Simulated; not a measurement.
# Cs2O4H6, r2SCAN: a self-consistent calculation at fixed positions

Program: an electronic-structure code (development build), plane waves with its own PAW datasets. The cell is strained, with displaced atoms. It was generated, and needn't be a real material.

## Input

Lengths are in Å, energies in eV and positions fractional. Keys for the starting density, mixing and convergence are left out.

```yaml
crystal:
  lattice:
    - [-0.038759, 4.477317, 0.033275]
    - [4.467453, -0.038759, 0.007688]
    - [2.200777, 2.160546, -8.02125]
  atoms:
    - { symbol: Cs, position: [0.912432, 0.12444, 0.747483] }
    - { symbol: Cs, position: [0.123986, 0.869498, 0.252968] }
    - { symbol: O, position: [0.711027, 0.435438, 0.106668] }
    - { symbol: O, position: [0.429259, 0.684892, 0.581323] }
    - { symbol: O, position: [0.280508, 0.551998, 0.934829] }
    - { symbol: O, position: [0.535344, 0.2707, 0.400719] }
    - { symbol: H, position: [0.619449, 0.382729, 0.25727] }
    - { symbol: H, position: [0.372436, 0.604562, 0.759894] }
    - { symbol: H, position: [0.476267, 0.528146, 0.98671] }
    - { symbol: H, position: [0.457498, 0.02795, 0.503697] }
    - { symbol: H, position: [0.974039, 0.517875, 0.001736] }
    - { symbol: H, position: [0.5289, 0.529448, 0.483952] }
kpoints:
  mp_grid: { grid: [4, 4, 3], shift: [0.5, 0.0, 0.0] }
magnetization:
  spin_polarized: false
scf:
  occupations: { method: fermi_dirac, width: 0.0395 }
  lower_state_search: "off"
hamiltonian:
  pseudopotentials: { kind: paw }
  xc: r2scan
basis:
  ecutwfc: 500
```

## Result

- Free energy: -13743.6612 eV per cell, -1145.3051 eV per atom (its zero depends on the PAW datasets)
- Energy extrapolated to zero smearing: -13743.6612 eV per cell
- Valence electrons: 48
- k-points at the start of the run: 24
- Spin: not polarised

Electrons near each atom are the smooth valence density's integral over a sphere (radii in Å: Cs 1.40, O 0.95, H 0.66). The spheres may overlap, only waves up to 11 Å⁻¹ are summed, and the values aren't ionic charges.

| Atom | Electrons |
|---|---|
| Cs 1 | 6.68 |
| Cs 2 | 6.69 |
| O 3 | 5.73 |
| O 4 | 5.67 |
| O 5 | 5.79 |
| O 6 | 5.79 |
| H 7 | 0.84 |
| H 8 | 0.53 |
| H 9 | 0.83 |
| H 10 | 0.67 |
| H 11 | 0.65 |
| H 12 | 0.64 |

Long-wave Fourier components of the smooth valence density, as its integral over the cell times exp(-iG·r), in electrons:

| h k l | d, Å | Re | Im |
|---|---|---|---|
| 0 0 1 | 8.041 | -0.14 | -1.99 |
| 1 0 0 | 4.329 | -6.79 | -2.13 |
| 0 1 0 | 4.308 | -8.20 | -0.53 |
| 0 1 1 | 4.300 | -8.72 | 0.68 |
| 1 0 1 | 4.296 | 9.65 | 2.19 |
| 0 0 2 | 4.021 | 1.19 | -0.53 |
| 1 0 -1 | 3.461 | 4.22 | -1.14 |
| 0 1 -1 | 3.438 | -4.57 | -0.32 |
| 0 1 2 | 3.426 | -5.69 | 3.35 |
| 1 0 2 | 3.411 | -5.32 | -2.83 |
| 1 -1 0 | 3.190 | -1.15 | -0.25 |
| 1 1 1 | 3.135 | 0.83 | -0.11 |
| 1 -1 -1 | 2.973 | 15.5 | -0.59 |
| 1 -1 1 | 2.957 | -16.8 | 1.77 |

This state isn't known to be the ground state.
